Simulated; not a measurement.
# Ag2, a composed functional: a self-consistent calculation at fixed positions

Program: an electronic-structure code (development build), plane waves with its own PAW datasets. The cell matches entry 1509145 of the Crystallography Open Database, at 0.994 times its volume per atom.

## Input

Lengths are in Å, energies in eV and positions fractional. Keys for the starting density, mixing and convergence are left out.

```yaml
crystal:
  lattice:
    - [2.92364298, 0.0, 0.0]
    - [-1.46182149, 2.53194467, 0.0]
    - [0.0, 0.0, 4.77960747]
  atoms:
    - { symbol: Ag, position: [0.3333, 0.6667, 0.25] }
    - { symbol: Ag, position: [0.6666, 0.3333, 0.75] }
kpoints:
  mp_grid: { grid: [7, 7, 4], shift: [0.0, 0.0, 0.0] }
magnetization:
  spin_polarized: false
scf:
  occupations: { method: gaussian, width: 0.0122 }
  lower_state_search: "off"
hamiltonian:
  pseudopotentials: { kind: paw }
  xc:
    exchange: { pbe: { weight: 1.0, kappa: 1.163, mu: 0.1795 } }
    correlation: pbesol
basis:
  ecutwfc: 420
```

## Result

- Free energy: -15142.7753 eV per cell, -7571.3877 eV per atom (its zero depends on the PAW datasets)
- Energy extrapolated to zero smearing: -15142.7751 eV per cell
- Valence electrons: 38
- k-points at the start of the run: 48
- Spin: not polarised

Electrons near each atom are the smooth valence density's integral over a sphere (radii in Å: Ag 1.40). The spheres may overlap, only waves up to 11 Å⁻¹ are summed, and the values aren't ionic charges.

| Atom | Electrons |
|---|---|
| Ag 1 | 18.06 |
| Ag 2 | 18.06 |

Long-wave Fourier components of the smooth valence density, as its integral over the cell times exp(-iG·r), in electrons:

| h k l | d, Å | Re | Im |
|---|---|---|---|
| 1 0 0 | 2.532 | -10.9 | 0.00 |
| 1 -1 0 | 2.532 | -10.9 | 0.00 |
| 0 1 0 | 2.532 | -10.9 | 0.00 |
| 0 0 2 | 2.390 | -20.7 | 0.00 |
| 1 0 1 | 2.237 | -16.7 | -0.01 |
| 1 0 -1 | 2.237 | 16.7 | 0.01 |
| 1 -1 1 | 2.237 | 16.7 | 0.01 |
| 1 -1 -1 | 2.237 | -16.7 | -0.01 |
| 0 1 1 | 2.237 | 16.7 | 0.00 |
| 0 1 -1 | 2.237 | -16.7 | 0.00 |
| 1 0 2 | 1.738 | 6.76 | 0.00 |
| 1 0 -2 | 1.738 | 6.76 | 0.00 |
| 1 -1 2 | 1.738 | 6.76 | 0.00 |
| 1 -1 -2 | 1.738 | 6.76 | 0.00 |

This state isn't known to be the ground state.
